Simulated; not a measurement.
# S4F2Nb2, r2SCAN: a self-consistent calculation at fixed positions

Program: an electronic-structure code (development build), plane waves with its own PAW datasets. The cell is a known structure type with other elements put in, at an estimated volume. It was generated, and needn't be a real material.

## Input

Lengths are in Å, energies in eV and positions fractional. Keys for the starting density, mixing and convergence are left out.

```yaml
crystal:
  lattice:
    - [1.68217069, 2.9136046, 0.0]
    - [-1.68217069, 2.9136046, 0.0]
    - [0.0, 0.0, 13.02912314]
  atoms:
    - { symbol: S, position: [0.3333, 0.3334, 0.128] }
    - { symbol: S, position: [0.6666, 0.6667, 0.628] }
    - { symbol: S, position: [0.3333, 0.3334, 0.372] }
    - { symbol: S, position: [0.6667, 0.6667, 0.872] }
    - { symbol: F, position: [0.0, 0.0, 0.0] }
    - { symbol: F, position: [0.0, 0.0, 0.5] }
    - { symbol: Nb, position: [0.0, 0.0, 0.25] }
    - { symbol: Nb, position: [0.0, 0.0, 0.75] }
kpoints:
  mp_grid: { grid: [6, 6, 2], shift: [0.0, 0.0, 0.5] }
magnetization:
  spin_polarized: false
scf:
  occupations: { method: fermi_dirac }
  lower_state_search: "off"
hamiltonian:
  pseudopotentials: { kind: paw }
  xc: r2scan
basis:
  ecutwfc: 500
```

## Result

- Free energy: -14371.3762 eV per cell, -1796.4220 eV per atom (its zero depends on the PAW datasets)
- Energy extrapolated to zero smearing: -14371.2834 eV per cell
- Valence electrons: 64
- k-points at the start of the run: 21
- Spin: not polarised

Electrons near each atom are the smooth valence density's integral over a sphere (radii in Å: S 1.32, F 0.96, Nb 1.40). The spheres may overlap, only waves up to 11 Å⁻¹ are summed, and the values aren't ionic charges.

| Atom | Electrons |
|---|---|
| S 1 | 5.32 |
| S 2 | 5.32 |
| S 3 | 5.32 |
| S 4 | 5.32 |
| F 5 | 6.60 |
| F 6 | 6.60 |
| Nb 7 | 11.33 |
| Nb 8 | 11.33 |

Long-wave Fourier components of the smooth valence density, as its integral over the cell times exp(-iG·r), in electrons:

| h k l | d, Å | Re | Im |
|---|---|---|---|
| 0 0 2 | 6.515 | -9.26 | 0.00 |
| 0 0 4 | 3.257 | 14.4 | 0.00 |
| 0 1 0 | 2.914 | 18.8 | 0.00 |
| 1 0 0 | 2.914 | 18.8 | 0.00 |
| 1 1 0 | 2.914 | 18.8 | 0.00 |
| 0 1 1 | 2.843 | -5.98 | 0.00 |
| 0 1 -1 | 2.843 | 5.98 | 0.00 |
| 1 0 1 | 2.843 | -5.98 | 0.00 |
| 1 0 -1 | 2.843 | 5.98 | 0.00 |
| 1 1 1 | 2.843 | 5.98 | 0.00 |
| 1 1 -1 | 2.843 | -5.98 | 0.00 |
| 0 1 2 | 2.660 | -1.13 | 0.00 |
| 0 1 -2 | 2.660 | -1.13 | 0.00 |
| 1 0 2 | 2.660 | -1.13 | 0.00 |

This state isn't known to be the ground state.
